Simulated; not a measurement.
# Na4Mg2Pb2, PBEsol: a self-consistent calculation at fixed positions

Program: an electronic-structure code (development build), plane waves with its own PAW datasets. The cell is strained, with displaced atoms. It was generated, and needn't be a real material.

## Input

Lengths are in Å, energies in eV and positions fractional. Keys for the starting density, mixing and convergence are left out.

```yaml
crystal:
  lattice:
    - [5.005333, 0.00129, 0.033588]
    - [-2.501549, 4.344643, 0.027593]
    - [0.066854, 0.102017, 9.914228]
  atoms:
    - { symbol: Na, position: [0.316208, 0.662066, 0.582817] }
    - { symbol: Na, position: [0.676925, 0.335399, 0.053428] }
    - { symbol: Na, position: [0.372495, 0.668479, 0.920215] }
    - { symbol: Na, position: [0.668694, 0.317523, 0.411019] }
    - { symbol: Mg, position: [0.978254, 0.007077, 0.227083] }
    - { symbol: Mg, position: [0.0326, 0.007814, 0.754516] }
    - { symbol: Pb, position: [0.338653, 0.663046, 0.253418] }
    - { symbol: Pb, position: [0.651435, 0.335714, 0.756241] }
kpoints:
  mp_grid: { grid: [4, 4, 2], shift: [0.5, 0.5, 0.5] }
magnetization:
  spin_polarized: false
scf:
  occupations: { method: gaussian, width: 0.2176 }
  lower_state_search: "off"
hamiltonian:
  pseudopotentials: { kind: paw }
  xc: pbesol
basis:
  ecutwfc: 420
```

## Result

- Free energy: -33238.4385 eV per cell, -4154.8048 eV per atom (its zero depends on the PAW datasets)
- Energy extrapolated to zero smearing: -33238.4334 eV per cell
- Valence electrons: 84
- k-points at the start of the run: 16
- Spin: not polarised

Electrons near each atom are the smooth valence density's integral over a sphere (radii in Å: Na 1.40, Mg 1.40, Pb 1.40). The spheres may overlap, only waves up to 11 Å⁻¹ are summed, and the values aren't ionic charges.

| Atom | Electrons |
|---|---|
| Na 1 | 8.28 |
| Na 2 | 8.31 |
| Na 3 | 8.31 |
| Na 4 | 8.27 |
| Mg 5 | 8.88 |
| Mg 6 | 8.90 |
| Pb 7 | 12.19 |
| Pb 8 | 12.22 |

Long-wave Fourier components of the smooth valence density, as its integral over the cell times exp(-iG·r), in electrons:

| h k l | d, Å | Re | Im |
|---|---|---|---|
| 0 0 1 | 9.912 | 2.79 | 1.09 |
| 0 0 2 | 4.956 | -21.0 | 1.41 |
| 0 1 0 | 4.345 | -8.93 | -1.17 |
| 1 0 0 | 4.338 | -10.7 | 0.13 |
| 1 -1 0 | 4.336 | -7.63 | 0.99 |
| 0 1 1 | 4.010 | 5.32 | -1.33 |
| 1 0 1 | 4.006 | -2.73 | 1.10 |
| 1 -1 1 | 3.975 | 11.5 | 0.89 |
| 1 -1 -1 | 3.971 | -5.53 | -1.39 |
| 0 1 -1 | 3.950 | -4.25 | 0.01 |
| 1 0 -1 | 3.942 | 1.18 | 4.03 |
| 0 0 3 | 3.304 | 0.63 | 0.47 |
| 0 1 2 | 3.301 | -11.4 | -2.74 |
| 1 0 2 | 3.300 | -15.6 | -2.55 |

This state isn't known to be the ground state.
